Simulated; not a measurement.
# O8Mg2Na4Si2, a composed functional: a self-consistent calculation at fixed positions

Program: an electronic-structure code (development build), plane waves with its own PAW datasets. The cell is strained, with displaced atoms. It was generated, and needn't be a real material.

## Input

Lengths are in Å, energies in eV and positions fractional. Keys for the starting density, mixing and convergence are left out.

```yaml
crystal:
  lattice:
    - [6.829266, 0.244428, 0.086961]
    - [0.191083, 5.504687, -0.114996]
    - [0.067883, -0.110203, 5.118575]
  atoms:
    - { symbol: O, position: [0.719488, 0.567114, 0.440227] }
    - { symbol: O, position: [0.213185, 0.396738, 0.891815] }
    - { symbol: O, position: [0.264214, 0.726255, 0.303841] }
    - { symbol: O, position: [0.759221, 0.288719, 0.812057] }
    - { symbol: Mg, position: [0.99763, 0.185725, 0.956337] }
    - { symbol: Mg, position: [0.482753, 0.818804, 0.477785] }
    - { symbol: O, position: [0.928712, 0.215487, 0.364523] }
    - { symbol: O, position: [0.449902, 0.766183, 0.87726] }
    - { symbol: O, position: [0.556659, 0.137873, 0.406402] }
    - { symbol: O, position: [0.055845, 0.841064, 0.91932] }
    - { symbol: Na, position: [0.519732, 0.171223, 0.992144] }
    - { symbol: Na, position: [0.987552, 0.810248, 0.483089] }
    - { symbol: Na, position: [0.741923, 0.648441, 0.964796] }
    - { symbol: Na, position: [0.246653, 0.343058, 0.489088] }
    - { symbol: Si, position: [0.229766, 0.664779, 0.015754] }
    - { symbol: Si, position: [0.753992, 0.307893, 0.517056] }
kpoints:
  mp_grid: { grid: [3, 4, 4], shift: [0.5, 0.0, 0.5] }
magnetization:
  spin_polarized: false
scf:
  occupations: { method: fermi_dirac }
  lower_state_search: "off"
hamiltonian:
  pseudopotentials: { kind: paw }
  xc: { exchange: r2scan, correlation: pbesol }
basis:
  ecutwfc: 500
```

## Result

- Free energy: -15679.7968 eV per cell, -979.9873 eV per atom (its zero depends on the PAW datasets)
- Energy extrapolated to zero smearing: -15679.7968 eV per cell
- Valence electrons: 112
- k-points at the start of the run: 24
- Spin: not polarised

Electrons near each atom are the smooth valence density's integral over a sphere (radii in Å: O 0.95, Mg 1.40, Na 1.40, Si 1.40). The spheres may overlap, only waves up to 11 Å⁻¹ are summed, and the values aren't ionic charges.

| Atom | Electrons |
|---|---|
| O 1 | 6.00 |
| O 2 | 5.94 |
| O 3 | 6.03 |
| O 4 | 6.06 |
| Mg 5 | 9.91 |
| Mg 6 | 9.89 |
| O 7 | 6.03 |
| O 8 | 5.81 |
| O 9 | 5.83 |
| O 10 | 5.95 |
| Na 11 | 8.66 |
| Na 12 | 8.55 |
| Na 13 | 8.59 |
| Na 14 | 8.53 |
| Si 15 | 7.66 |
| Si 16 | 8.92 |

Long-wave Fourier components of the smooth valence density, as the integral over the cell of the density times exp(-iG·r), in electrons:

| h k l | d, Å | Re | Im |
|---|---|---|---|
| 1 0 0 | 6.815 | -0.10 | 1.73 |
| 0 1 0 | 5.490 | -0.92 | -0.55 |
| 0 0 1 | 5.114 | -0.43 | 2.55 |
| 1 1 0 | 4.433 | 3.64 | -5.60 |
| 1 0 1 | 4.147 | 1.76 | 3.24 |
| 1 -1 0 | 4.134 | -5.32 | 4.73 |
| 1 0 -1 | 4.036 | 6.79 | -0.37 |
| 0 1 -1 | 3.826 | -2.65 | -3.53 |
| 0 1 1 | 3.663 | 3.35 | -9.09 |
| 2 0 0 | 3.407 | 7.95 | -2.30 |
| 1 1 -1 | 3.378 | 0.89 | -1.49 |
| 1 1 1 | 3.322 | 5.03 | -3.43 |
| 1 -1 1 | 3.297 | 0.81 | 2.52 |
| 1 -1 -1 | 3.139 | 2.78 | -5.87 |

This state isn't known to be the ground state.
